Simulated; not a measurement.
# Zn2Cr4S8, a composed functional: a self-consistent calculation at fixed positions

Program: an electronic-structure code (development build), plane waves with its own PAW datasets. The cell matches entry 9006521 of the Crystallography Open Database, at 1.044 times its volume per atom.

## Input

Lengths are in Å, energies in eV and positions fractional. Keys for the starting density, mixing and convergence are left out.

```yaml
crystal:
  lattice:
    - [0.0, 5.05813347, 5.05813347]
    - [5.05813347, 0.0, 5.05813347]
    - [5.05813347, 5.05813347, 0.0]
  atoms:
    - { symbol: Zn, position: [0.125, 0.125, 0.125] }
    - { symbol: Zn, position: [0.875, 0.875, 0.875] }
    - { symbol: Cr, position: [0.5, 0.5, 0.5] }
    - { symbol: Cr, position: [0.0, 0.5, 0.5] }
    - { symbol: Cr, position: [0.5, 0.5, 0.0] }
    - { symbol: Cr, position: [0.5, 0.0, 0.5] }
    - { symbol: S, position: [0.25958, 0.25958, 0.25958] }
    - { symbol: S, position: [0.27874, 0.74042, 0.74042] }
    - { symbol: S, position: [0.25958, 0.25958, 0.72126] }
    - { symbol: S, position: [0.74042, 0.27874, 0.74042] }
    - { symbol: S, position: [0.72126, 0.25958, 0.25958] }
    - { symbol: S, position: [0.74042, 0.74042, 0.74042] }
    - { symbol: S, position: [0.25958, 0.72126, 0.25958] }
    - { symbol: S, position: [0.74042, 0.74042, 0.27874] }
kpoints:
  mp_grid: { grid: [3, 3, 3], shift: [0.0, 0.0, 0.0] }
magnetization:
  spin_polarized: false
scf:
  occupations: { method: gaussian, width: 0.0466 }
  lower_state_search: "off"
hamiltonian:
  pseudopotentials: { kind: paw }
  xc: { exchange: r2scan, correlation: pbe }
basis:
  ecutwfc: 500
```

## Result

- Free energy: -27433.1417 eV per cell, -1959.5101 eV per atom (its zero depends on the PAW datasets)
- Energy extrapolated to zero smearing: -27433.1402 eV per cell
- Valence electrons: 128
- k-points at the start of the run: 4
- Spin: not polarised

Electrons near each atom are the smooth valence density's integral over a sphere (radii in Å: Zn 1.40, Cr 1.40, S 1.32). The spheres may overlap, only waves up to 11 Å⁻¹ are summed, and the values aren't ionic charges.

| Atom | Electrons |
|---|---|
| Zn 1 | 11.36 |
| Zn 2 | 11.36 |
| Cr 3 | 13.27 |
| Cr 4 | 13.27 |
| Cr 5 | 13.27 |
| Cr 6 | 13.27 |
| S 7 | 5.45 |
| S 8 | 5.45 |
| S 9 | 5.45 |
| S 10 | 5.45 |
| S 11 | 5.45 |
| S 12 | 5.45 |
| S 13 | 5.45 |
| S 14 | 5.45 |

Long-wave Fourier components of the smooth valence density, as its integral over the cell times exp(-iG·r), in electrons:

| h k l | d, Å | Re | Im |
|---|---|---|---|
| 0 0 1 | 5.841 | -13.0 | 0.00 |
| 0 1 0 | 5.841 | -13.0 | 0.00 |
| 1 0 0 | 5.841 | -13.0 | 0.00 |
| 1 1 1 | 5.841 | 13.0 | 0.00 |
| 0 1 -1 | 3.577 | 18.6 | 0.00 |
| 1 0 -1 | 3.577 | 18.6 | 0.00 |
| 1 1 2 | 3.577 | -18.6 | 0.00 |
| 1 2 1 | 3.577 | -18.6 | 0.00 |
| 1 -1 0 | 3.577 | 18.6 | 0.00 |
| 2 1 1 | 3.577 | -18.6 | 0.00 |
| 0 1 2 | 3.050 | -30.1 | 0.00 |
| 0 2 1 | 3.050 | -30.1 | 0.00 |
| 1 0 2 | 3.050 | -30.1 | 0.00 |
| 1 1 -1 | 3.050 | 30.1 | 0.00 |

This state isn't known to be the ground state.
